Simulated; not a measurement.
# Ca8In4, BLYP: a self-consistent calculation at fixed positions

Program: an electronic-structure code (development build), plane waves with its own PAW datasets. The cell is strained, with displaced atoms. It was generated, and needn't be a real material.

## Input

Lengths are in Å, energies in eV and positions fractional. Keys for the starting density, mixing and convergence are left out.

```yaml
crystal:
  lattice:
    - [7.273998, -0.115168, 0.002761]
    - [-0.085031, 5.409908, 0.053252]
    - [0.003792, 0.099043, 9.880118]
  atoms:
    - { symbol: Ca, position: [0.027424, 0.262568, 0.701513] }
    - { symbol: Ca, position: [0.456933, 0.751777, 0.209082] }
    - { symbol: Ca, position: [0.530297, 0.252763, 0.798816] }
    - { symbol: Ca, position: [0.965543, 0.759206, 0.296057] }
    - { symbol: In, position: [0.241427, 0.259352, 0.383974] }
    - { symbol: In, position: [0.266644, 0.745604, 0.895835] }
    - { symbol: In, position: [0.727945, 0.261841, 0.106334] }
    - { symbol: In, position: [0.767863, 0.745499, 0.61811] }
    - { symbol: Ca, position: [0.17023, 0.254936, 0.070794] }
    - { symbol: Ca, position: [0.328047, 0.759398, 0.562896] }
    - { symbol: Ca, position: [0.657502, 0.223257, 0.456376] }
    - { symbol: Ca, position: [0.828165, 0.730639, 0.934569] }
kpoints:
  mp_grid: { grid: [3, 4, 2], shift: [0.5, 0.0, 0.0] }
magnetization:
  spin_polarized: false
scf:
  occupations: { method: gaussian, width: 0.0687 }
  lower_state_search: "off"
hamiltonian:
  pseudopotentials: { kind: paw }
  xc: blyp
basis:
  ecutwfc: 420
```

## Result

- Free energy: -37041.0206 eV per cell, -3086.7517 eV per atom (its zero depends on the PAW datasets)
- Energy extrapolated to zero smearing: -37041.0072 eV per cell
- Valence electrons: 132
- k-points at the start of the run: 14
- Spin: not polarised

Electrons near each atom are the smooth valence density's integral over a sphere (radii in Å: Ca 1.40, In 1.40). The spheres may overlap, only waves up to 11 Å⁻¹ are summed, and the values aren't ionic charges.

| Atom | Electrons |
|---|---|
| Ca 1 | 8.38 |
| Ca 2 | 8.39 |
| Ca 3 | 8.39 |
| Ca 4 | 8.37 |
| In 5 | 11.55 |
| In 6 | 11.52 |
| In 7 | 11.51 |
| In 8 | 11.55 |
| Ca 9 | 8.44 |
| Ca 10 | 8.43 |
| Ca 11 | 8.45 |
| Ca 12 | 8.45 |

Long-wave Fourier components of the smooth valence density, as its integral over the cell times exp(-iG·r), in electrons:

| h k l | d, Å | Re | Im |
|---|---|---|---|
| 0 0 1 | 9.879 | 0.28 | 0.60 |
| 1 0 0 | 7.271 | -1.36 | -0.77 |
| 1 0 1 | 5.859 | -0.88 | 0.32 |
| 1 0 -1 | 5.853 | 5.66 | -0.21 |
| 0 1 0 | 5.407 | -1.69 | 0.10 |
| 0 0 2 | 4.939 | 3.61 | -1.46 |
| 0 1 1 | 4.783 | -11.7 | -0.92 |
| 0 1 -1 | 4.704 | 6.00 | 1.31 |
| 1 -1 0 | 4.406 | -1.51 | -1.39 |
| 1 1 0 | 4.275 | -1.36 | 1.44 |
| 1 0 2 | 4.088 | 16.2 | -0.20 |
| 1 0 -2 | 4.083 | -19.2 | 1.67 |
| 1 -1 -1 | 4.047 | -8.76 | -0.04 |
| 1 -1 1 | 4.001 | -7.04 | -2.76 |

This state isn't known to be the ground state.
